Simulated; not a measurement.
# Y, PBE: a self-consistent calculation at fixed positions

Program: an electronic-structure code (development build), plane waves with its own PAW datasets. The system is an isolated atom, molecule or cluster in a periodic box.

## Input

Lengths are in Å, energies in eV and positions fractional. Keys for the starting density, mixing and convergence are left out.

```yaml
crystal:
  lattice:
    - [6.217383, 0.0, 0.0]
    - [0.0, 6.913295, 0.0]
    - [0.0, 0.0, 9.688231]
  atoms:
    - { symbol: "Y", position: [0.825417, 0.065994, 0.866852] }
kpoints:
  mp_grid: { grid: [1, 1, 1], shift: [0.0, 0.0, 0.0] }
magnetization:
  spin_polarized: false
scf:
  occupations: { method: fermi_dirac }
  lower_state_search: "off"
hamiltonian:
  pseudopotentials: { kind: paw }
  xc: pbe
basis:
  ecutwfc: 420
```

## Result

- Free energy: -3845.1288 eV per cell, -3845.1288 eV per atom (its zero depends on the PAW datasets)
- Energy extrapolated to zero smearing: -3844.9963 eV per cell
- Valence electrons: 11
- k-points at the start of the run: 1
- Spin: not polarised

Electrons near each atom are the smooth valence density's integral over a sphere (radii in Å: Y 1.40). The spheres may overlap, only waves up to 11 Å⁻¹ are summed, and the values aren't ionic charges.

| Atom | Electrons |
|---|---|
| Y 1 | 8.64 |

Long-wave Fourier components of the smooth valence density, as its integral over the cell times exp(-iG·r), in electrons:

| h k l | d, Å | Re | Im |
|---|---|---|---|
| 0 0 1 | 9.688 | 6.64 | 7.36 |
| 0 1 0 | 6.913 | 8.18 | -3.60 |
| 1 0 0 | 6.217 | 3.88 | 7.56 |
| 0 1 1 | 5.628 | 7.53 | 3.38 |
| 0 1 -1 | 5.628 | 2.59 | -7.83 |
| 1 0 1 | 5.233 | -2.80 | 7.37 |
| 1 0 -1 | 5.233 | 7.62 | 2.03 |
| 0 0 2 | 4.844 | -0.79 | 7.73 |
| 1 1 0 | 4.623 | 5.67 | 4.61 |
| 1 -1 0 | 4.623 | 0.43 | 7.30 |
| 1 1 1 | 4.172 | 0.36 | 6.85 |
| 1 1 -1 | 4.172 | 6.78 | -1.05 |
| 1 -1 1 | 4.172 | -4.81 | 4.89 |
| 1 -1 -1 | 4.172 | 5.35 | 4.29 |

This state isn't known to be the ground state.
